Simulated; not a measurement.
# Rb2Ba2S2, PBEsol with spin-orbit coupling: a self-consistent calculation at fixed positions

Program: an electronic-structure code (development build), plane waves with its own PAW datasets. The cell is a known structure type with other elements put in, then strained and with its atoms displaced. It was generated, and needn't be a real material.

## Input

Lengths are in Å, energies in eV and positions fractional. Keys for the starting density, mixing and convergence are left out.

```yaml
crystal:
  lattice:
    - [3.524238, 4.299586, -0.004749]
    - [3.575723, -4.341687, -0.02115]
    - [0.02573, -0.013324, -7.24385]
  atoms:
    - { symbol: Rb, position: [0.384197, 0.614384, 0.748622] }
    - { symbol: Rb, position: [0.611529, 0.371257, 0.251625] }
    - { symbol: Ba, position: [0.00024, 0.00336, 0.010063] }
    - { symbol: Ba, position: [0.976459, 0.007287, 0.489222] }
    - { symbol: S, position: [0.763292, 0.198126, 0.765789] }
    - { symbol: S, position: [0.168866, 0.787635, 0.258733] }
kpoints:
  mp_grid: { grid: [4, 3, 3], shift: [0.0, 0.0, 0.5] }
magnetization:
  noncollinear: true
  spin_orbit: true
scf:
  occupations: { method: fermi_dirac }
hamiltonian:
  pseudopotentials: { kind: paw_fr }
  xc: pbesol
total_charge: 2
basis:
  ecutwfc: 420
```

## Result

- Free energy: -19955.0845 eV per cell, -3325.8474 eV per atom (its zero depends on the PAW datasets)
- Energy extrapolated to zero smearing: -19955.0794 eV per cell
- Valence electrons: 48
- k-points at the start of the run: 19
- Spin: spinor wavefunctions, with every site's spin moment under 0.01 μB

Electrons near each atom are the smooth valence density's integral over a sphere (radii in Å: Rb 1.40, Ba 1.40, S 1.32). The spheres may overlap, only waves up to 11 Å⁻¹ are summed, and the values aren't ionic charges.

| Atom | Electrons |
|---|---|
| Rb 1 | 7.41 |
| Rb 2 | 7.41 |
| Ba 3 | 7.57 |
| Ba 4 | 7.54 |
| S 5 | 5.33 |
| S 6 | 5.50 |

Long-wave Fourier components of the smooth valence density, as its integral over the cell times exp(-iG·r), in electrons:

| h k l | d, Å | Re | Im |
|---|---|---|---|
| 0 0 1 | 7.244 | 0.11 | -1.00 |
| 0 1 0 | 5.518 | 6.69 | -0.81 |
| 1 0 0 | 5.454 | 6.18 | 1.48 |
| 0 1 1 | 4.406 | 0.39 | -1.26 |
| 0 1 -1 | 4.373 | -0.01 | 0.29 |
| 1 0 1 | 4.364 | -0.29 | -2.67 |
| 1 0 -1 | 4.350 | 0.42 | 2.22 |
| 1 -1 0 | 4.320 | 4.99 | -0.03 |
| 1 -1 -1 | 3.716 | 14.6 | 0.47 |
| 1 -1 1 | 3.704 | -14.7 | -1.50 |
| 0 0 2 | 3.622 | -8.05 | 1.14 |
| 1 1 0 | 3.550 | 26.0 | 2.75 |
| 1 1 1 | 3.197 | 0.63 | -1.02 |
| 1 1 -1 | 3.179 | -0.51 | 0.06 |

This state isn't known to be the ground state.
